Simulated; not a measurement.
# Mn2F4, PBEsol: a self-consistent calculation at fixed positions

Program: an electronic-structure code (development build), plane waves with its own PAW datasets. The cell is a known structure type with other elements put in, at an estimated volume. It was generated, and needn't be a real material.

## Input

Lengths are in Å, energies in eV and positions fractional. Keys for the starting density, mixing and convergence are left out.

```yaml
crystal:
  lattice:
    - [4.94302005, 0.0, 0.0]
    - [0.0, 4.94302005, 0.0]
    - [0.0, 0.0, 3.24930252]
  atoms:
    - { symbol: Mn, position: [0.0, 0.0, 0.0], spin: 5.0 }
    - { symbol: Mn, position: [0.5, 0.5, 0.5], spin: -5.0 }
    - { symbol: F, position: [0.304, 0.304, 0.0] }
    - { symbol: F, position: [0.696, 0.696, 0.0] }
    - { symbol: F, position: [0.804, 0.196, 0.5] }
    - { symbol: F, position: [0.196, 0.804, 0.5] }
kpoints:
  mp_grid: { grid: [4, 4, 6], shift: [0.5, 0.5, 0.0] }
magnetization:
  spin_polarized: true
scf:
  occupations: { method: fermi_dirac, width: 0.0149 }
hamiltonian:
  pseudopotentials: { kind: paw }
  xc: pbesol
basis:
  ecutwfc: 420
```

## Result

- Free energy: -10941.5170 eV per cell, -1823.5862 eV per atom (its zero depends on the PAW datasets)
- Energy extrapolated to zero smearing: -10941.5170 eV per cell
- Valence electrons: 58
- k-points at the start of the run: 24
- Spin: collinear
- Total spin moment of the cell: about 0.0 μB

Electrons near each atom are the smooth valence density's integral over a sphere (radii in Å: Mn 1.40, F 0.96). The spheres may overlap, only waves up to 11 Å⁻¹ are summed, and the values aren't ionic charges. The spin moments are the program's own, from other spheres that don't overlap.

| Atom | Electrons | Spin moment, μB |
|---|---|---|
| Mn 1 | 14.11 | 4.15 |
| Mn 2 | 14.11 | -4.15 |
| F 3 | 6.71 | -0.04 |
| F 4 | 6.71 | -0.04 |
| F 5 | 6.71 | 0.04 |
| F 6 | 6.71 | 0.04 |

Long-wave Fourier components of the smooth valence density, as its integral over the cell times exp(-iG·r), in electrons:

| h k l | d, Å | Re | Im |
|---|---|---|---|
| 1 1 0 | 3.495 | 24.8 | 0.00 |
| 1 -1 0 | 3.495 | 24.8 | 0.00 |
| 0 1 1 | 2.715 | 12.6 | 0.00 |
| 0 1 -1 | 2.715 | 12.6 | 0.00 |
| 1 0 1 | 2.715 | 12.6 | 0.00 |
| 1 0 -1 | 2.715 | 12.6 | 0.00 |
| 0 2 0 | 2.471 | 3.26 | 0.00 |
| 2 0 0 | 2.471 | 3.26 | 0.00 |
| 1 1 1 | 2.380 | -16.7 | 0.00 |
| 1 1 -1 | 2.380 | -16.7 | 0.00 |
| 1 -1 1 | 2.380 | 16.7 | 0.00 |
| 1 -1 -1 | 2.380 | 16.7 | 0.00 |
| 1 2 0 | 2.211 | 10.4 | 0.00 |
| 1 -2 0 | 2.211 | -10.4 | 0.00 |

This state isn't known to be the ground state.
